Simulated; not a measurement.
# Li4Zn2Sn2Se8, PBE: a self-consistent calculation at fixed positions

Program: an electronic-structure code (development build), plane waves with its own PAW datasets. The cell is strained, with displaced atoms. It was generated, and needn't be a real material.

## Input

Lengths are in Å, energies in eV and positions fractional. Keys for the starting density, mixing and convergence are left out.

```yaml
crystal:
  lattice:
    - [6.81112, 0.014061, 0.07256]
    - [0.014787, 7.010333, -0.102711]
    - [0.082949, -0.121618, 8.297645]
  atoms:
    - { symbol: Li, position: [0.372773, 0.130172, 0.354547] }
    - { symbol: Li, position: [0.853956, 0.826823, 0.854485] }
    - { symbol: Li, position: [0.384122, 0.681753, 0.083512] }
    - { symbol: Li, position: [0.865104, 0.319253, 0.595224] }
    - { symbol: Zn, position: [0.366343, 0.706523, 0.606104] }
    - { symbol: Zn, position: [0.902435, 0.339003, 0.089947] }
    - { symbol: Sn, position: [0.866496, 0.828111, 0.373067] }
    - { symbol: Sn, position: [0.386164, 0.142805, 0.854709] }
    - { symbol: Se, position: [0.491094, 0.830187, 0.380653] }
    - { symbol: Se, position: [0.977929, 0.176739, 0.845729] }
    - { symbol: Se, position: [0.440242, 0.321382, 0.639404] }
    - { symbol: Se, position: [0.940437, 0.642448, 0.111787] }
    - { symbol: Se, position: [0.487633, 0.829305, 0.861458] }
    - { symbol: Se, position: [0.008084, 0.187806, 0.319007] }
    - { symbol: Se, position: [0.995145, 0.686671, 0.584721] }
    - { symbol: Se, position: [0.484742, 0.320976, 0.115978] }
kpoints:
  mp_grid: { grid: [3, 3, 2], shift: [0.0, 0.0, 0.5] }
magnetization:
  spin_polarized: false
scf:
  occupations: { method: fermi_dirac }
  lower_state_search: "off"
hamiltonian:
  pseudopotentials: { kind: paw }
  xc: pbe
basis:
  ecutwfc: 420
```

## Result

- Free energy: -63267.2306 eV per cell, -3954.2019 eV per atom (its zero depends on the PAW datasets)
- Energy extrapolated to zero smearing: -63267.2304 eV per cell
- Valence electrons: 192
- k-points at the start of the run: 9
- Spin: not polarised

Electrons near each atom are the smooth valence density's integral over a sphere (radii in Å: Li 1.40, Zn 1.40, Sn 1.40, Se 1.40). The spheres may overlap, only waves up to 11 Å⁻¹ are summed, and the values aren't ionic charges.

| Atom | Electrons |
|---|---|
| Li 1 | 2.95 |
| Li 2 | 2.75 |
| Li 3 | 2.77 |
| Li 4 | 2.63 |
| Zn 5 | 11.34 |
| Zn 6 | 11.64 |
| Sn 7 | 12.44 |
| Sn 8 | 12.56 |
| Se 9 | 15.20 |
| Se 10 | 15.08 |
| Se 11 | 15.23 |
| Se 12 | 15.25 |
| Se 13 | 15.31 |
| Se 14 | 15.04 |
| Se 15 | 15.28 |
| Se 16 | 15.00 |

Long-wave Fourier components of the smooth valence density, as the integral over the cell of the density times exp(-iG·r), in electrons:

| h k l | d, Å | Re | Im |
|---|---|---|---|
| 0 0 1 | 8.294 | 0.74 | 1.46 |
| 0 1 0 | 7.008 | 4.08 | 0.16 |
| 1 0 0 | 6.810 | 0.16 | -2.02 |
| 0 1 -1 | 5.432 | -6.08 | -34.3 |
| 1 0 1 | 5.317 | 19.7 | -13.9 |
| 0 1 1 | 5.277 | -2.49 | -22.9 |
| 1 0 -1 | 5.210 | -18.9 | 28.3 |
| 1 1 0 | 4.895 | -16.1 | -6.58 |
| 1 -1 0 | 4.873 | -0.62 | 0.77 |
| 1 -1 1 | 4.268 | -7.57 | -9.84 |
| 1 1 -1 | 4.226 | -3.61 | -17.1 |
| 1 1 1 | 4.205 | -9.22 | -8.28 |
| 0 0 2 | 4.147 | -2.33 | -0.17 |
| 1 -1 -1 | 4.138 | -6.68 | -2.38 |

This state isn't known to be the ground state.
